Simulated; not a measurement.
# B6As8Cd2, a composed functional: a self-consistent calculation at fixed positions

Program: an electronic-structure code (development build), plane waves with its own PAW datasets. The cell is a known structure type with other elements put in, at an estimated volume. It was generated, and needn't be a real material.

## Input

Lengths are in Å, energies in eV and positions fractional. Keys for the starting density, mixing and convergence are left out.

```yaml
crystal:
  lattice:
    - [3.163827, 0.0, 0.0]
    - [0.0, 26.190452, 0.0]
    - [0.0, 0.0, 3.186202]
  atoms:
    - { symbol: B, position: [0.0, 0.1224, 0.0] }
    - { symbol: B, position: [0.0, 0.8776, 0.0] }
    - { symbol: As, position: [0.0, 0.30476, 0.0] }
    - { symbol: As, position: [0.0, 0.69524, 0.0] }
    - { symbol: B, position: [0.0, 0.235, 0.5] }
    - { symbol: B, position: [0.0, 0.765, 0.5] }
    - { symbol: As, position: [0.5, 0.80476, 0.0] }
    - { symbol: As, position: [0.5, 0.19524, 0.0] }
    - { symbol: As, position: [0.5, 0.91598, 0.5] }
    - { symbol: As, position: [0.5, 0.08402, 0.5] }
    - { symbol: Cd, position: [0.5, 0.5, 0.0] }
    - { symbol: As, position: [0.0, 0.41598, 0.5] }
    - { symbol: As, position: [0.0, 0.58402, 0.5] }
    - { symbol: B, position: [0.5, 0.6224, 0.0] }
    - { symbol: B, position: [0.5, 0.3776, 0.0] }
    - { symbol: Cd, position: [0.0, 0.0, 0.0] }
kpoints:
  mp_grid: { grid: [6, 1, 6], shift: [0.5, 0.0, 0.5] }
magnetization:
  spin_polarized: false
scf:
  occupations: { method: gaussian, width: 0.2274 }
  lower_state_search: "off"
hamiltonian:
  pseudopotentials: { kind: paw }
  xc: { exchange: r2scan, correlation: pbesol }
basis:
  ecutwfc: 500
```

## Result

- Free energy: -56440.6261 eV per cell, -3527.5391 eV per atom (its zero depends on the PAW datasets)
- Energy extrapolated to zero smearing: -56440.5359 eV per cell
- Valence electrons: 178
- k-points at the start of the run: 9
- Spin: not polarised

Electrons near each atom are the smooth valence density's integral over a sphere (radii in Å: B 1.15, As 1.40, Cd 1.40). The spheres may overlap, only waves up to 11 Å⁻¹ are summed, and the values aren't ionic charges.

| Atom | Electrons |
|---|---|
| B 1 | 2.40 |
| B 2 | 2.40 |
| As 3 | 13.86 |
| As 4 | 13.86 |
| B 5 | 2.40 |
| B 6 | 2.40 |
| As 7 | 13.94 |
| As 8 | 13.94 |
| As 9 | 13.96 |
| As 10 | 13.96 |
| Cd 11 | 18.66 |
| As 12 | 13.96 |
| As 13 | 13.96 |
| B 14 | 2.39 |
| B 15 | 2.39 |
| Cd 16 | 18.65 |

Long-wave Fourier components of the smooth valence density, as its integral over the cell times exp(-iG·r), in electrons:

| h k l | d, Å | Re | Im |
|---|---|---|---|
| 0 1 0 | 26.191 | 0.56 | 0.00 |
| 0 2 0 | 13.095 | 17.4 | 0.00 |
| 0 3 0 | 8.730 | -1.54 | 0.00 |
| 0 4 0 | 6.548 | 13.4 | 0.00 |
| 0 5 0 | 5.238 | 2.09 | 0.00 |
| 0 6 0 | 4.365 | 2.70 | 0.00 |
| 0 7 0 | 3.741 | -2.21 | 0.00 |
| 0 8 0 | 3.274 | -22.5 | 0.00 |
| 0 0 1 | 3.186 | 30.7 | 0.00 |
| 1 0 0 | 3.164 | 2.88 | 0.00 |
| 0 1 1 | 3.163 | -0.24 | 0.00 |
| 0 1 -1 | 3.163 | -0.24 | 0.00 |
| 1 1 0 | 3.141 | -17.7 | 0.00 |
| 1 -1 0 | 3.141 | -17.7 | 0.00 |

This state isn't known to be the ground state.
